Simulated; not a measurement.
# NiTiF6, PBE +U: a self-consistent calculation at fixed positions

Program: an electronic-structure code (development build), plane waves with its own PAW datasets. The cell is a known structure type with other elements put in, at an estimated volume. It was generated, and needn't be a real material.

## Input

Lengths are in Å, energies in eV and positions fractional. Keys for the starting density, mixing and convergence are left out.

```yaml
crystal:
  lattice:
    - [2.465821, 4.270924, 0.0]
    - [-2.465821, 4.270924, 0.0]
    - [-2.465821, 1.423638, 4.391449]
  atoms:
    - { symbol: Ni, position: [0.5, 0.0, 0.5], spin: 2, spin_axis: [-0.34607, -0.90142, 0.26015] }
    - { symbol: Ti, position: [0.0, 0.0, 0.0], spin: 1, spin_axis: [-0.99289, 0.11581, -0.02767] }
    - { symbol: F, position: [0.421, 0.56, 0.249] }
    - { symbol: F, position: [0.019, 0.172, 0.249] }
    - { symbol: F, position: [0.809, 0.77, 0.249] }
    - { symbol: F, position: [0.579, 0.44, 0.751] }
    - { symbol: F, position: [0.981, 0.828, 0.751] }
    - { symbol: F, position: [0.191, 0.23, 0.751] }
kpoints:
  mp_grid: { grid: [5, 5, 4], shift: [0.0, 0.5, 0.0] }
magnetization:
  noncollinear: true
  spin_orbit: false
scf:
  occupations: { method: fermi_dirac, width: 0.0265 }
hamiltonian:
  pseudopotentials: { kind: paw }
  xc: pbe
  hubbard:
    projectors: all-electron-ortho-atomic
    sites:
      - { species: Ni, l: d, u_eff: 3.92 }
      - { species: Ti, l: d, u_eff: 4.25 }
basis:
  ecutwfc: 420
```

## Result

- Free energy: -13189.4678 eV per cell, -1648.6835 eV per atom (its zero depends on the PAW datasets)
- Energy extrapolated to zero smearing: -13189.4678 eV per cell
- Valence electrons: 72
- k-points at the start of the run: 51
- Spin: spinor wavefunctions
- Total spin moment of the cell: about (-0.7, -1.8, 0.5) μB

Electrons near each atom are the smooth valence density's integral over a sphere (radii in Å: Ni 1.38, Ti 1.40, F 0.96). The spheres may overlap, only waves up to 11 Å⁻¹ are summed, and the values aren't ionic charges. The spin moments are the program's own, under a smooth weight round each atom that overlaps its neighbours', so an atom can show some of a neighbour's spin and they needn't add up to the total.

| Atom | Electrons | Spin moment (x, y, z), μB |
|---|---|---|
| Ni 1 | 16.63 | -0.61, -1.59, 0.46 |
| Ti 2 | 12.21 | -0.01, -0.01, 0.00 |
| F 3 | 6.72 | -0.02, -0.04, 0.01 |
| F 4 | 6.72 | -0.02, -0.04, 0.01 |
| F 5 | 6.72 | -0.02, -0.04, 0.01 |
| F 6 | 6.72 | -0.02, -0.04, 0.01 |
| F 7 | 6.72 | -0.02, -0.04, 0.01 |
| F 8 | 6.72 | -0.02, -0.04, 0.01 |

Eigenvalues of the Hubbard occupation matrices (spin and orbital together):

- Ni 1 3d: 0.09 0.09 1.00 1.00 1.00 1.00 1.00 1.00 1.00 1.00
- Ti 2 3d: 0.14 0.14 0.14 0.14 0.15 0.15 0.26 0.26 0.26 0.26

Long-wave Fourier components of the smooth valence density, as its integral over the cell times exp(-iG·r), in electrons:

| h k l | d, Å | Re | Im |
|---|---|---|---|
| 0 0 1 | 4.391 | -6.12 | 0.00 |
| 0 1 1 | 4.063 | -0.48 | 0.00 |
| 1 0 0 | 4.063 | -0.48 | 0.00 |
| 1 1 0 | 4.063 | -0.48 | 0.00 |
| 0 1 0 | 3.584 | 18.2 | 0.00 |
| 1 0 -1 | 3.584 | 18.2 | 0.00 |
| 1 1 1 | 3.584 | 18.2 | 0.00 |
| 1 1 -1 | 2.608 | 22.1 | 0.00 |
| 0 1 2 | 2.608 | 22.1 | 0.00 |
| 1 0 1 | 2.608 | 22.1 | 0.00 |
| 1 -1 -1 | 2.466 | 5.20 | 0.00 |
| 1 2 1 | 2.466 | 5.20 | 0.00 |
| 2 1 0 | 2.466 | 5.20 | 0.00 |
| 0 1 -1 | 2.243 | -10.3 | 0.00 |

This state isn't known to be the ground state.
